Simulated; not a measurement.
# Si2SmAg2, r2SCAN: a self-consistent calculation at fixed positions

Program: an electronic-structure code (development build), plane waves with its own PAW datasets. The cell is strained, with displaced atoms. It was generated, and needn't be a real material.

## Input

Lengths are in Å, energies in eV and positions fractional. Keys for the starting density, mixing and convergence are left out.

```yaml
crystal:
  lattice:
    - [0.000802, 4.198712, -0.004307]
    - [4.179196, 0.000802, -0.002277]
    - [2.092919, 2.105279, -5.369208]
  atoms:
    - { symbol: Si, position: [0.423703, 0.405099, 0.250341] }
    - { symbol: Si, position: [0.54844, 0.612365, 0.754026] }
    - { symbol: Sm, position: [0.931898, 0.035707, 0.998567] }
    - { symbol: Ag, position: [0.778724, 0.285225, 0.465642] }
    - { symbol: Ag, position: [0.229823, 0.742196, 0.518787] }
kpoints:
  mp_grid: { grid: [5, 5, 4], shift: [0.5, 0.0, 0.5] }
magnetization:
  spin_polarized: false
scf:
  occupations: { method: fermi_dirac }
  lower_state_search: standard
hamiltonian:
  pseudopotentials: { kind: paw }
  xc: r2scan
basis:
  ecutwfc: 500
```

## Result

- Free energy: -24739.9248 eV per cell, -4947.9850 eV per atom (its zero depends on the PAW datasets)
- Energy extrapolated to zero smearing: -24739.8343 eV per cell
- Valence electrons: 62
- k-points at the start of the run: 50
- Spin: not polarised

Electrons near each atom are the smooth valence density's integral over a sphere (radii in Å: Si 1.40, Sm 1.40, Ag 1.40). The spheres may overlap, only waves up to 11 Å⁻¹ are summed, and the values aren't ionic charges.

| Atom | Electrons |
|---|---|
| Si 1 | 3.63 |
| Si 2 | 3.54 |
| Sm 3 | 13.69 |
| Ag 4 | 18.44 |
| Ag 5 | 18.46 |

Long-wave Fourier components of the smooth valence density, as the integral over the cell of the density times exp(-iG·r), in electrons:

| h k l | d, Å | Re | Im |
|---|---|---|---|
| 0 0 1 | 5.366 | -19.7 | -1.48 |
| 1 0 1 | 3.913 | 8.65 | 4.49 |
| 1 0 0 | 3.907 | 10.7 | 4.07 |
| 0 1 1 | 3.896 | 7.17 | -2.11 |
| 0 1 0 | 3.893 | 3.43 | -1.89 |
| 1 1 1 | 2.963 | -14.7 | 3.43 |
| 1 -1 0 | 2.961 | -16.3 | 3.96 |
| 1 0 2 | 2.726 | 4.29 | 3.19 |
| 1 0 -1 | 2.720 | 0.31 | 3.80 |
| 0 1 2 | 2.719 | 13.5 | -1.65 |
| 0 1 -1 | 2.716 | 15.4 | -2.78 |
| 0 0 2 | 2.683 | 27.8 | 2.30 |
| 1 1 2 | 2.596 | 29.0 | 1.27 |
| 1 -1 1 | 2.594 | 27.5 | 6.86 |

This state isn't known to be the ground state. Spin polarisation was switched off, and a magnetic state may lie much lower.
